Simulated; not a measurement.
# Se6Y2Al2, a composed functional: a self-consistent calculation at fixed positions

Program: an electronic-structure code (development build), plane waves with its own PAW datasets. The cell is a known structure type with other elements put in, at an estimated volume. It was generated, and needn't be a real material.

## Input

Lengths are in Å, energies in eV and positions fractional. Keys for the starting density, mixing and convergence are left out.

```yaml
crystal:
  lattice:
    - [3.853288, 0.0, 0.0]
    - [1.926644, -6.281876, 0.0]
    - [0.0, 0.0, -9.493832]
  atoms:
    - { symbol: Se, position: [0.088, 0.824, 0.75] }
    - { symbol: Se, position: [0.912, 0.176, 0.25] }
    - { symbol: "Y", position: [0.0, 0.0, 0.0] }
    - { symbol: "Y", position: [0.0, 0.0, 0.5] }
    - { symbol: Se, position: [0.35551, 0.28898, 0.9366] }
    - { symbol: Se, position: [0.64449, 0.71102, 0.4366] }
    - { symbol: Se, position: [0.64449, 0.71102, 0.0634] }
    - { symbol: Se, position: [0.35551, 0.28898, 0.5634] }
    - { symbol: Al, position: [0.74853, 0.50294, 0.75] }
    - { symbol: Al, position: [0.25147, 0.49706, 0.25] }
kpoints:
  mp_grid: { grid: [5, 3, 2], shift: [0.5, 0.0, 0.5] }
magnetization:
  spin_polarized: false
scf:
  occupations: { method: fermi_dirac, width: 0.0169 }
  lower_state_search: "off"
hamiltonian:
  pseudopotentials: { kind: paw }
  xc: { exchange: r2scan, correlation: pbesol }
basis:
  ecutwfc: 500
```

## Result

- Free energy: -41732.8600 eV per cell, -4173.2860 eV per atom (its zero depends on the PAW datasets)
- Energy extrapolated to zero smearing: -41732.8600 eV per cell
- Valence electrons: 124
- k-points at the start of the run: 8
- Spin: not polarised

Electrons near each atom are the smooth valence density's integral over a sphere (radii in Å: Se 1.40, Y 1.40, Al 1.40). The spheres may overlap, only waves up to 11 Å⁻¹ are summed, and the values aren't ionic charges.

| Atom | Electrons |
|---|---|
| Se 1 | 15.22 |
| Se 2 | 15.22 |
| Y 3 | 9.07 |
| Y 4 | 9.07 |
| Se 5 | 15.17 |
| Se 6 | 15.17 |
| Se 7 | 15.17 |
| Se 8 | 15.17 |
| Al 9 | 1.41 |
| Al 10 | 1.41 |

Long-wave Fourier components of the smooth valence density, as its integral over the cell times exp(-iG·r), in electrons:

| h k l | d, Å | Re | Im |
|---|---|---|---|
| 0 1 0 | 6.282 | 12.9 | 0.00 |
| 0 1 1 | 5.239 | -4.00 | 0.00 |
| 0 1 -1 | 5.239 | 4.00 | 0.00 |
| 0 0 2 | 4.747 | 23.7 | 0.00 |
| 0 1 2 | 3.787 | -4.90 | 0.00 |
| 0 1 -2 | 3.787 | -4.90 | 0.00 |
| 1 0 0 | 3.684 | 3.32 | 0.00 |
| 1 1 0 | 3.684 | 3.32 | 0.00 |
| 1 0 1 | 3.434 | 25.9 | 0.00 |
| 1 0 -1 | 3.434 | -25.9 | 0.00 |
| 1 1 1 | 3.434 | -25.9 | 0.00 |
| 1 1 -1 | 3.434 | 25.9 | 0.00 |
| 0 2 0 | 3.141 | -41.5 | 0.00 |
| 0 2 1 | 2.982 | -25.3 | 0.00 |

This state isn't known to be the ground state.
